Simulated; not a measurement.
# Rb2Pt10Pb4, r2SCAN: a self-consistent calculation at fixed positions

Program: an electronic-structure code (development build), plane waves with its own PAW datasets. The cell is a known structure type with other elements put in, at an estimated volume. It was generated, and needn't be a real material.

## Input

Lengths are in Å, energies in eV and positions fractional. Keys for the starting density, mixing and convergence are left out.

```yaml
crystal:
  lattice:
    - [0.0, 7.387467, 0.0]
    - [7.387467, 0.0, 0.0]
    - [3.693734, 3.693734, -6.368506]
  atoms:
    - { symbol: Rb, position: [0.25, 0.25, 0.5] }
    - { symbol: Rb, position: [0.75, 0.75, 0.5] }
    - { symbol: Pt, position: [0.0, 0.0, 0.0] }
    - { symbol: Pt, position: [0.5, 0.5, 0.0] }
    - { symbol: Pb, position: [0.658, 0.158, 0.0] }
    - { symbol: Pb, position: [0.158, 0.342, 0.0] }
    - { symbol: Pb, position: [0.342, 0.842, 0.0] }
    - { symbol: Pb, position: [0.842, 0.658, 0.0] }
    - { symbol: Pt, position: [0.028, 0.528, 0.27] }
    - { symbol: Pt, position: [0.528, 0.702, 0.27] }
    - { symbol: Pt, position: [0.702, 0.202, 0.27] }
    - { symbol: Pt, position: [0.202, 0.028, 0.27] }
    - { symbol: Pt, position: [0.472, 0.298, 0.73] }
    - { symbol: Pt, position: [0.972, 0.472, 0.73] }
    - { symbol: Pt, position: [0.798, 0.972, 0.73] }
    - { symbol: Pt, position: [0.298, 0.798, 0.73] }
kpoints:
  mp_grid: { grid: [3, 3, 3], shift: [0.0, 0.0, 0.0] }
magnetization:
  spin_polarized: false
scf:
  occupations: { method: fermi_dirac, width: 0.1298 }
  lower_state_search: "off"
hamiltonian:
  pseudopotentials: { kind: paw }
  xc: r2scan
basis:
  ecutwfc: 500
```

## Result

- Free energy: -179597.5143 eV per cell, -11224.8446 eV per atom (its zero depends on the PAW datasets)
- Energy extrapolated to zero smearing: -179597.2534 eV per cell
- Valence electrons: 254
- k-points at the start of the run: 6
- Spin: not polarised

Electrons near each atom are the smooth valence density's integral over a sphere (radii in Å: Rb 1.40, Pt 1.40, Pb 1.40). The spheres may overlap, only waves up to 11 Å⁻¹ are summed, and the values aren't ionic charges.

| Atom | Electrons |
|---|---|
| Rb 1 | 7.61 |
| Rb 2 | 7.61 |
| Pt 3 | 16.95 |
| Pt 4 | 16.95 |
| Pb 5 | 12.27 |
| Pb 6 | 12.27 |
| Pb 7 | 12.27 |
| Pb 8 | 12.27 |
| Pt 9 | 16.89 |
| Pt 10 | 16.89 |
| Pt 11 | 16.89 |
| Pt 12 | 16.89 |
| Pt 13 | 16.89 |
| Pt 14 | 16.89 |
| Pt 15 | 16.89 |
| Pt 16 | 16.89 |

Long-wave Fourier components of the smooth valence density, as its integral over the cell times exp(-iG·r), in electrons:

| h k l | d, Å | Re | Im |
|---|---|---|---|
| 0 0 1 | 6.369 | 48.7 | 0.00 |
| 1 -1 0 | 5.224 | -2.15 | 0.00 |
| 1 1 1 | 5.224 | -2.15 | 0.00 |
| 1 1 0 | 4.039 | 7.94 | 0.00 |
| 1 -1 1 | 4.039 | 7.94 | 0.00 |
| 1 -1 -1 | 4.039 | 7.94 | 0.00 |
| 1 1 2 | 4.039 | 7.94 | 0.00 |
| 0 2 1 | 3.694 | -25.6 | 0.00 |
| 2 0 1 | 3.694 | -25.6 | 0.00 |
| 1 2 1 | 3.198 | -22.0 | 0.00 |
| 1 2 2 | 3.198 | -22.0 | 0.00 |
| 1 -2 -1 | 3.198 | 22.0 | 0.00 |
| 2 1 1 | 3.198 | 22.0 | 0.00 |
| 2 1 2 | 3.198 | 22.0 | 0.00 |

This state isn't known to be the ground state.
